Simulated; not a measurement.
# PtSe2, r2SCAN with spin-orbit coupling: a self-consistent calculation at fixed positions

Program: an electronic-structure code (development build), plane waves with its own PAW datasets. The cell is a known structure type with other elements put in, at an estimated volume. It was generated, and needn't be a real material.

## Input

Lengths are in Å, energies in eV and positions fractional. Keys for the starting density, mixing and convergence are left out.

```yaml
crystal:
  lattice:
    - [3.716459, 0.0, 0.0]
    - [-1.85823, 3.218548, 0.0]
    - [0.0, 0.0, 5.274635]
  atoms:
    - { symbol: Pt, position: [0.0, 0.0, 0.0] }
    - { symbol: Se, position: [0.33333, 0.66667, 0.2492] }
    - { symbol: Se, position: [0.66667, 0.33333, 0.7508] }
kpoints:
  mp_grid: { grid: [6, 6, 4], shift: [0.0, 0.0, 0.0] }
magnetization:
  noncollinear: true
  spin_orbit: true
scf:
  occupations: { method: fermi_dirac }
hamiltonian:
  pseudopotentials: { kind: paw_fr }
  xc: r2scan
basis:
  ecutwfc: 500
```

## Result

- Free energy: -23462.9382 eV per cell, -7820.9794 eV per atom (its zero depends on the PAW datasets)
- Energy extrapolated to zero smearing: -23462.9317 eV per cell
- Valence electrons: 50
- k-points at the start of the run: 24
- Spin: spinor wavefunctions, with every site's spin moment under 0.01 μB

Electrons near each atom are the smooth valence density's integral over a sphere (radii in Å: Pt 1.40, Se 1.40). The spheres may overlap, only waves up to 11 Å⁻¹ are summed, and the values aren't ionic charges.

| Atom | Electrons |
|---|---|
| Pt 1 | 17.13 |
| Se 2 | 15.11 |
| Se 3 | 15.11 |

Long-wave Fourier components of the smooth valence density, as its integral over the cell times exp(-iG·r), in electrons:

| h k l | d, Å | Re | Im |
|---|---|---|---|
| 0 0 1 | 5.275 | 15.2 | 0.00 |
| 0 1 0 | 3.219 | 0.18 | 0.00 |
| 1 -1 0 | 3.219 | 0.18 | 0.00 |
| 1 0 0 | 3.219 | 0.18 | 0.00 |
| 0 1 1 | 2.747 | 27.6 | 0.00 |
| 0 1 -1 | 2.747 | -7.87 | 0.00 |
| 1 -1 1 | 2.747 | 27.6 | 0.00 |
| 1 -1 -1 | 2.747 | -7.87 | 0.00 |
| 1 0 1 | 2.747 | -7.87 | 0.00 |
| 1 0 -1 | 2.747 | 27.6 | 0.00 |
| 0 0 2 | 2.637 | -10.3 | 0.00 |
| 0 1 2 | 2.040 | 14.6 | 0.00 |
| 0 1 -2 | 2.040 | 14.4 | 0.00 |
| 1 0 2 | 2.040 | 14.4 | 0.00 |

This state isn't known to be the ground state.
